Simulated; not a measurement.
# Dy3HfO, PBE +U: a self-consistent calculation at fixed positions

Program: an electronic-structure code (development build), plane waves with its own PAW datasets. The cell is a known structure type with other elements put in, at an estimated volume. It was generated, and needn't be a real material.

## Input

Lengths are in Å, energies in eV and positions fractional. Keys for the starting density, mixing and convergence are left out.

```yaml
crystal:
  lattice:
    - [4.749578, 0.0, 0.0]
    - [0.0, 4.749578, 0.0]
    - [0.0, 0.0, 4.749578]
  atoms:
    - { symbol: Dy, position: [0.0, 0.5, 0.5], spin: 5.0 }
    - { symbol: Dy, position: [0.5, 0.0, 0.5], spin: 5.0 }
    - { symbol: Dy, position: [0.5, 0.5, 0.0], spin: -5.0 }
    - { symbol: Hf, position: [0.0, 0.0, 0.0] }
    - { symbol: O, position: [0.5, 0.5, 0.5] }
kpoints:
  mp_grid: { grid: [4, 4, 4], shift: [0.5, 0.5, 0.5] }
magnetization:
  spin_polarized: true
scf:
  occupations: { method: fermi_dirac }
hamiltonian:
  pseudopotentials: { kind: paw }
  xc: pbe
  hubbard:
    projectors: all-electron-ortho-atomic
    sites:
      - { species: Dy, l: f, u_eff: 5.33 }
      - { species: O, l: p, u_eff: 0.0 }
    v: [{ species: [Dy, O], l: [f, p], v: 1.08, r_cut: 2.85 }]
basis:
  ecutwfc: 420
```

## Result

- Free energy: -48105.8093 eV per cell, -9621.1619 eV per atom (its zero depends on the PAW datasets)
- Energy extrapolated to zero smearing: -48105.7369 eV per cell
- Valence electrons: 92
- k-points at the start of the run: 32 (the crystal's symmetry wasn't imposed)
- Spin: collinear
- Total spin moment of the cell: about 5.1 μB

Electrons near each atom are the smooth valence density's integral over a sphere (radii in Å: Dy 1.40, Hf 1.40, O 0.95). The spheres may overlap, only waves up to 11 Å⁻¹ are summed, and the values aren't ionic charges. The spin moments are the program's own, from other spheres that don't overlap.

| Atom | Electrons | Spin moment, μB |
|---|---|---|
| Dy 1 | 17.91 | 4.99 |
| Dy 2 | 17.91 | 4.98 |
| Dy 3 | 17.91 | -5.00 |
| Hf 4 | 23.88 | -0.01 |
| O 5 | 5.73 | -0.01 |

Long-wave Fourier components of the smooth valence density, as its integral over the cell times exp(-iG·r), in electrons:

| h k l | d, Å | Re | Im |
|---|---|---|---|
| 0 0 1 | 4.750 | 0.35 | 0.00 |
| 0 1 0 | 4.750 | 0.36 | 0.00 |
| 1 0 0 | 4.750 | 0.35 | 0.00 |
| 0 1 1 | 3.358 | 9.76 | 0.00 |
| 0 1 -1 | 3.358 | 9.75 | 0.00 |
| 1 0 1 | 3.358 | 9.74 | 0.00 |
| 1 0 -1 | 3.358 | 9.75 | 0.00 |
| 1 1 0 | 3.358 | 9.77 | 0.00 |
| 1 -1 0 | 3.358 | 9.77 | 0.00 |
| 1 1 1 | 2.742 | 47.0 | 0.00 |
| 1 1 -1 | 2.742 | 47.0 | 0.00 |
| 1 -1 1 | 2.742 | 47.0 | 0.00 |
| 1 -1 -1 | 2.742 | 47.0 | 0.00 |
| 0 0 2 | 2.375 | 49.0 | 0.00 |

This state isn't known to be the ground state. An open f shell has many self-consistent states, and a run often ends in a higher one.
